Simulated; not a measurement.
# Ca4Au4Pb2, LDA: a self-consistent calculation at fixed positions

Program: an electronic-structure code (development build), plane waves with its own PAW datasets. The cell matches entry 8100914 of the Crystallography Open Database, at 1.026 times its volume per atom.

## Input

Lengths are in Å, energies in eV and positions fractional. Keys for the starting density, mixing and convergence are left out.

```yaml
crystal:
  lattice:
    - [8.106799, 0.0, 0.0]
    - [0.0, 8.106799, 0.0]
    - [0.0, 0.0, 3.858143]
  atoms:
    - { symbol: Ca, position: [0.1733, 0.6733, 0.5] }
    - { symbol: Ca, position: [0.3267, 0.1733, 0.5] }
    - { symbol: Ca, position: [0.8267, 0.3267, 0.5] }
    - { symbol: Ca, position: [0.6733, 0.8267, 0.5] }
    - { symbol: Au, position: [0.62284, 0.12284, 0.0] }
    - { symbol: Au, position: [0.87716, 0.62284, 0.0] }
    - { symbol: Au, position: [0.37716, 0.87716, 0.0] }
    - { symbol: Au, position: [0.12284, 0.37716, 0.0] }
    - { symbol: Pb, position: [0.0, 0.0, 0.0] }
    - { symbol: Pb, position: [0.5, 0.5, 0.0] }
kpoints:
  mp_grid: { grid: [3, 3, 5], shift: [0.5, 0.5, 0.5] }
magnetization:
  spin_polarized: false
scf:
  occupations: { method: fermi_dirac }
  lower_state_search: "off"
hamiltonian:
  pseudopotentials: { kind: paw }
  xc: lda
basis:
  ecutwfc: 420
```

## Result

- Free energy: -81762.3153 eV per cell, -8176.2315 eV per atom (its zero depends on the PAW datasets)
- Energy extrapolated to zero smearing: -81762.2590 eV per cell
- Valence electrons: 144
- k-points at the start of the run: 9
- Spin: not polarised

Electrons near each atom are the smooth valence density's integral over a sphere (radii in Å: Ca 1.40, Au 1.40, Pb 1.40). The spheres may overlap, only waves up to 11 Å⁻¹ are summed, and the values aren't ionic charges.

| Atom | Electrons |
|---|---|
| Ca 1 | 8.45 |
| Ca 2 | 8.45 |
| Ca 3 | 8.45 |
| Ca 4 | 8.45 |
| Au 5 | 17.85 |
| Au 6 | 17.85 |
| Au 7 | 17.85 |
| Au 8 | 17.85 |
| Pb 9 | 12.02 |
| Pb 10 | 12.02 |

Long-wave Fourier components of the smooth valence density, as its integral over the cell times exp(-iG·r), in electrons:

| h k l | d, Å | Re | Im |
|---|---|---|---|
| 1 1 0 | 5.732 | -17.9 | 0.00 |
| 1 -1 0 | 5.732 | -17.9 | 0.00 |
| 0 2 0 | 4.053 | 5.16 | 0.00 |
| 2 0 0 | 4.053 | 5.16 | 0.00 |
| 0 0 1 | 3.858 | 48.2 | 0.00 |
| 1 2 0 | 3.626 | 19.0 | 0.00 |
| 1 -2 0 | 3.626 | -19.0 | 0.00 |
| 2 1 0 | 3.626 | -19.0 | 0.00 |
| 2 -1 0 | 3.626 | 19.0 | 0.00 |
| 1 1 1 | 3.201 | -4.41 | 0.00 |
| 1 1 -1 | 3.201 | -4.41 | 0.00 |
| 1 -1 1 | 3.201 | -4.41 | 0.00 |
| 1 -1 -1 | 3.201 | -4.41 | 0.00 |
| 2 2 0 | 2.866 | 21.3 | 0.00 |

This state isn't known to be the ground state.
